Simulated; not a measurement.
# SbFe2Zr3O6, r2SCAN: a self-consistent calculation at fixed positions

Program: an electronic-structure code (development build), plane waves with its own PAW datasets. The cell is a known structure type with other elements put in, at an estimated volume. It was generated, and needn't be a real material.

## Input

Lengths are in Å, energies in eV and positions fractional. Keys for the starting density, mixing and convergence are left out.

```yaml
crystal:
  lattice:
    - [2.578795, 4.462722, 0.0]
    - [2.578795, -4.462722, 0.0]
    - [1.724448, 0.0, -5.202056]
  atoms:
    - { symbol: Sb, position: [0.0, 0.0, 0.0] }
    - { symbol: Fe, position: [0.6675, 0.3325, 0.0] }
    - { symbol: Fe, position: [0.3325, 0.6675, 0.0] }
    - { symbol: Zr, position: [0.5, 0.5, 0.5] }
    - { symbol: Zr, position: [0.8315, 0.1685, 0.5] }
    - { symbol: Zr, position: [0.1685, 0.8315, 0.5] }
    - { symbol: O, position: [0.6185, 0.9303, 0.2103] }
    - { symbol: O, position: [0.0697, 0.3815, 0.7897] }
    - { symbol: O, position: [0.3815, 0.0697, 0.7897] }
    - { symbol: O, position: [0.9303, 0.6185, 0.2103] }
    - { symbol: O, position: [0.7499, 0.7499, 0.8031] }
    - { symbol: O, position: [0.2501, 0.2501, 0.1969] }
kpoints:
  mp_grid: { grid: [4, 4, 4], shift: [0.5, 0.5, 0.5] }
magnetization:
  spin_polarized: false
scf:
  occupations: { method: cold, width: 0.054 }
  lower_state_search: "off"
hamiltonian:
  pseudopotentials: { kind: paw }
  xc: r2scan
basis:
  ecutwfc: 500
```

## Result

- Free energy: -31462.5391 eV per cell, -2621.8783 eV per atom (its zero depends on the PAW datasets)
- Energy extrapolated to zero smearing: -31462.5372 eV per cell
- Valence electrons: 119
- k-points at the start of the run: 20
- Spin: not polarised

Electrons near each atom are the smooth valence density's integral over a sphere (radii in Å: Sb 1.40, Fe 1.40, Zr 1.40, O 0.95). The spheres may overlap, only waves up to 11 Å⁻¹ are summed, and the values aren't ionic charges.

| Atom | Electrons |
|---|---|
| Sb 1 | 14.59 |
| Fe 2 | 16.21 |
| Fe 3 | 16.21 |
| Zr 4 | 10.57 |
| Zr 5 | 10.55 |
| Zr 6 | 10.55 |
| O 7 | 5.90 |
| O 8 | 5.90 |
| O 9 | 5.90 |
| O 10 | 5.90 |
| O 11 | 5.90 |
| O 12 | 5.90 |

Long-wave Fourier components of the smooth valence density, as its integral over the cell times exp(-iG·r), in electrons:

| h k l | d, Å | Re | Im |
|---|---|---|---|
| 0 0 1 | 5.202 | 21.3 | 0.00 |
| 1 -1 0 | 4.463 | -0.35 | 0.00 |
| 0 1 0 | 4.292 | -0.65 | 0.00 |
| 1 0 0 | 4.292 | -0.65 | 0.00 |
| 0 1 1 | 3.877 | -0.58 | 0.00 |
| 1 0 1 | 3.877 | -0.58 | 0.00 |
| 1 -1 1 | 3.387 | -1.29 | 0.00 |
| 1 -1 -1 | 3.387 | -1.29 | 0.00 |
| 0 1 -1 | 2.937 | -3.28 | 0.00 |
| 1 0 -1 | 2.937 | -3.28 | 0.00 |
| 0 0 2 | 2.601 | 24.0 | 0.00 |
| 0 1 2 | 2.559 | -4.71 | 0.00 |
| 1 0 2 | 2.559 | -4.71 | 0.00 |
| 1 1 1 | 2.545 | 12.5 | 0.00 |

This state isn't known to be the ground state.
